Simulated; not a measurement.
# HfBr, PBE: a self-consistent calculation at fixed positions

Program: an electronic-structure code (development build), plane waves with its own PAW datasets. The cell is a known structure type with other elements put in, then strained and with its atoms displaced. It was generated, and needn't be a real material.

## Input

Lengths are in Å, energies in eV and positions fractional. Keys for the starting density, mixing and convergence are left out.

```yaml
crystal:
  lattice:
    - [3.817939, -0.033893, 0.038284]
    - [-0.033893, 3.692477, -0.031231]
    - [0.038284, -0.031231, 3.664335]
  atoms:
    - { symbol: Hf, position: [0.974451, 0.879119, 0.019307] }
    - { symbol: Br, position: [0.483177, 0.467327, 0.595507] }
kpoints:
  mp_grid: { grid: [5, 5, 5], shift: [0.0, 0.5, 0.0] }
magnetization:
  spin_polarized: false
scf:
  occupations: { method: fermi_dirac }
  lower_state_search: "off"
hamiltonian:
  pseudopotentials: { kind: paw }
  xc: pbe
basis:
  ecutwfc: 420
```

## Result

- Free energy: -18503.7710 eV per cell, -9251.8855 eV per atom (its zero depends on the PAW datasets)
- Energy extrapolated to zero smearing: -18503.7289 eV per cell
- Valence electrons: 33
- k-points at the start of the run: 63
- Spin: not polarised

Electrons near each atom are the smooth valence density's integral over a sphere (radii in Å: Hf 1.40, Br 1.40). The spheres may overlap, only waves up to 11 Å⁻¹ are summed, and the values aren't ionic charges.

| Atom | Electrons |
|---|---|
| Hf 1 | 23.69 |
| Br 2 | 6.07 |

Long-wave Fourier components of the smooth valence density, as its integral over the cell times exp(-iG·r), in electrons:

| h k l | d, Å | Re | Im |
|---|---|---|---|
| 1 0 0 | 3.817 | 15.6 | 2.75 |
| 0 1 0 | 3.692 | 10.3 | 12.6 |
| 0 0 1 | 3.663 | 16.1 | -0.19 |
| 1 -1 0 | 2.678 | 15.4 | -9.23 |
| 1 0 1 | 2.670 | 17.8 | -0.40 |
| 1 1 0 | 2.630 | 11.5 | 13.2 |
| 0 1 -1 | 2.622 | 11.4 | 13.6 |
| 1 0 -1 | 2.617 | 16.6 | 5.71 |
| 0 1 1 | 2.579 | 14.2 | 8.44 |
| 1 -1 1 | 2.189 | 9.13 | -8.05 |
| 1 1 1 | 2.139 | 8.06 | 9.61 |
| 1 -1 -1 | 2.135 | 10.6 | -6.46 |
| 1 1 -1 | 2.135 | 5.93 | 10.4 |
| 2 0 0 | 1.908 | 11.7 | 3.81 |

This state isn't known to be the ground state.
